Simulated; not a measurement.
# KS2Yb, HSE06: a self-consistent calculation at fixed positions

Program: an electronic-structure code (development build), plane waves with its own PAW datasets. The cell is a crystal's, with a point defect. It was generated, and needn't be a real material.

## Input

Lengths are in Å, energies in eV and positions fractional. Keys for the starting density, mixing and convergence are left out.

```yaml
crystal:
  lattice:
    - [4.030033, -0.062127, 0.000661]
    - [-2.06882, 3.356409, 0.025762]
    - [0.037082, -2.161601, 7.114656]
  atoms:
    - { symbol: K, position: [0.032242, 0.010017, 0.017306] }
    - { symbol: S, position: [0.466282, 0.959237, 0.494337] }
    - { symbol: Yb, position: [0.23997, 0.519897, 0.715411], spin: 1.0 }
    - { symbol: S, position: [0.82449, 0.563487, 0.308592] }
kpoints:
  mp_grid: { grid: [3, 3, 2], shift: [0, 0, 0] }
magnetization:
  spin_polarized: true
scf:
  occupations: { method: fermi_dirac }
hamiltonian:
  pseudopotentials: { kind: paw }
  xc: hse06
basis:
  ecutwfc: 420
```

## Result

The hybrid ran on the mesh above. Its free energy and density were then corrected to a 5×6×3 mesh, by adding the change that a PBE run showed between the two meshes.

- Free energy: -17136.5269 eV per cell, -4284.1317 eV per atom (its zero depends on the PAW datasets)
- Valence electrons: 45
- k-points at the start of the run: 10
- Spin: collinear
- Total spin moment of the cell: about 0.8 μB

Electrons near each atom are the smooth valence density's integral over a sphere (radii in Å: K 1.40, S 1.32, Yb 1.40). The spheres may overlap, only waves up to 11 Å⁻¹ are summed, and the values aren't ionic charges. The spin moments are the program's own, from other spheres that don't overlap.

| Atom | Electrons | Spin moment, μB |
|---|---|---|
| K 1 | 7.95 | 0.03 |
| S 2 | 5.34 | 0.10 |
| Yb 3 | 22.23 | 0.04 |
| S 4 | 5.20 | 0.22 |

Long-wave Fourier components of the smooth valence density, as its integral over the cell times exp(-iG·r), in electrons:

| h k l | d, Å | Re | Im |
|---|---|---|---|
| 0 0 1 | 7.131 | -4.16 | 15.5 |
| 0 0 2 | 3.566 | -10.1 | -6.60 |
| 1 -1 0 | 3.453 | -1.29 | 13.6 |
| 1 0 0 | 3.360 | 4.89 | -16.4 |
| 1 -1 1 | 3.314 | -10.5 | -7.08 |
| 0 1 -1 | 3.277 | 8.13 | 12.8 |
| 1 0 -1 | 3.231 | -11.7 | 3.19 |
| 0 1 0 | 3.188 | -11.5 | 3.55 |
| 1 -1 -1 | 2.936 | 26.1 | -0.05 |
| 1 0 1 | 2.879 | 24.4 | 1.64 |
| 0 1 -2 | 2.804 | 22.3 | -6.45 |
| 1 -1 2 | 2.697 | 12.6 | -12.7 |
| 1 0 -2 | 2.650 | 8.54 | 12.0 |
| 0 1 1 | 2.645 | 5.22 | -15.1 |

This state isn't known to be the ground state.
